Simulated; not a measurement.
# TbCr2, PBE +U: a self-consistent calculation at fixed positions

Program: an electronic-structure code (development build), plane waves with its own PAW datasets. The cell is a known structure type with other elements put in, at an estimated volume. It was generated, and needn't be a real material.

## Input

Lengths are in Å, energies in eV and positions fractional. Keys for the starting density, mixing and convergence are left out.

```yaml
crystal:
  lattice:
    - [2.20093234, 3.81212646, 0.0]
    - [-2.20093234, 3.81212646, 0.0]
    - [0.0, 0.0, 3.05716991]
  atoms:
    - { symbol: Tb, position: [0.0, 0.0, 0.0] }
    - { symbol: Cr, position: [0.3333, 0.3334, 0.43] }
    - { symbol: Cr, position: [0.6667, 0.6666, 0.57] }
kpoints:
  mp_grid: { grid: [5, 5, 6], shift: [0.0, 0.0, 0.5] }
magnetization:
  spin_polarized: true
scf:
  occupations: { method: fermi_dirac }
hamiltonian:
  pseudopotentials: { kind: paw }
  xc: pbe
  hubbard:
    projectors: all-electron-ortho-atomic
    sites:
      - { species: Cr, l: d, u_eff: 1.93 }
      - { species: Tb, l: f, u_eff: 6.84 }
basis:
  ecutwfc: 420
```

## Result

- Free energy: -16694.4938 eV per cell, -5564.8313 eV per atom (its zero depends on the PAW datasets)
- Energy extrapolated to zero smearing: -16694.4464 eV per cell
- Valence electrons: 47
- k-points at the start of the run: 75 (the crystal's symmetry wasn't imposed)
- Spin: collinear
- Total spin moment of the cell: about 6.5 μB

Electrons near each atom are the smooth valence density's integral over a sphere (radii in Å: Tb 1.40, Cr 1.40). The spheres may overlap, only waves up to 11 Å⁻¹ are summed, and the values aren't ionic charges. The spin moments are the program's own, from other spheres that don't overlap.

| Atom | Electrons | Spin moment, μB |
|---|---|---|
| Tb 1 | 17.09 | 6.14 |
| Cr 2 | 13.41 | -3.31 |
| Cr 3 | 13.41 | 3.40 |

Long-wave Fourier components of the smooth valence density, as its integral over the cell times exp(-iG·r), in electrons:

| h k l | d, Å | Re | Im |
|---|---|---|---|
| 0 1 0 | 3.812 | 2.80 | -0.01 |
| 1 0 0 | 3.812 | 2.81 | -0.01 |
| 1 1 0 | 3.812 | 2.81 | 0.01 |
| 0 0 1 | 3.057 | -5.65 | 0.01 |
| 0 1 1 | 2.385 | 10.6 | -0.01 |
| 0 1 -1 | 2.385 | 22.3 | 0.00 |
| 1 0 1 | 2.385 | 10.6 | -0.01 |
| 1 0 -1 | 2.385 | 22.2 | 0.00 |
| 1 1 1 | 2.385 | 22.2 | 0.00 |
| 1 1 -1 | 2.385 | 10.6 | 0.01 |
| 1 -1 0 | 2.201 | 23.1 | 0.00 |
| 1 2 0 | 2.201 | 23.1 | 0.00 |
| 2 1 0 | 2.201 | 23.1 | 0.00 |
| 0 2 0 | 1.906 | 0.86 | 0.00 |

This state isn't known to be the ground state. An open f shell has many self-consistent states, and a run often ends in a higher one.
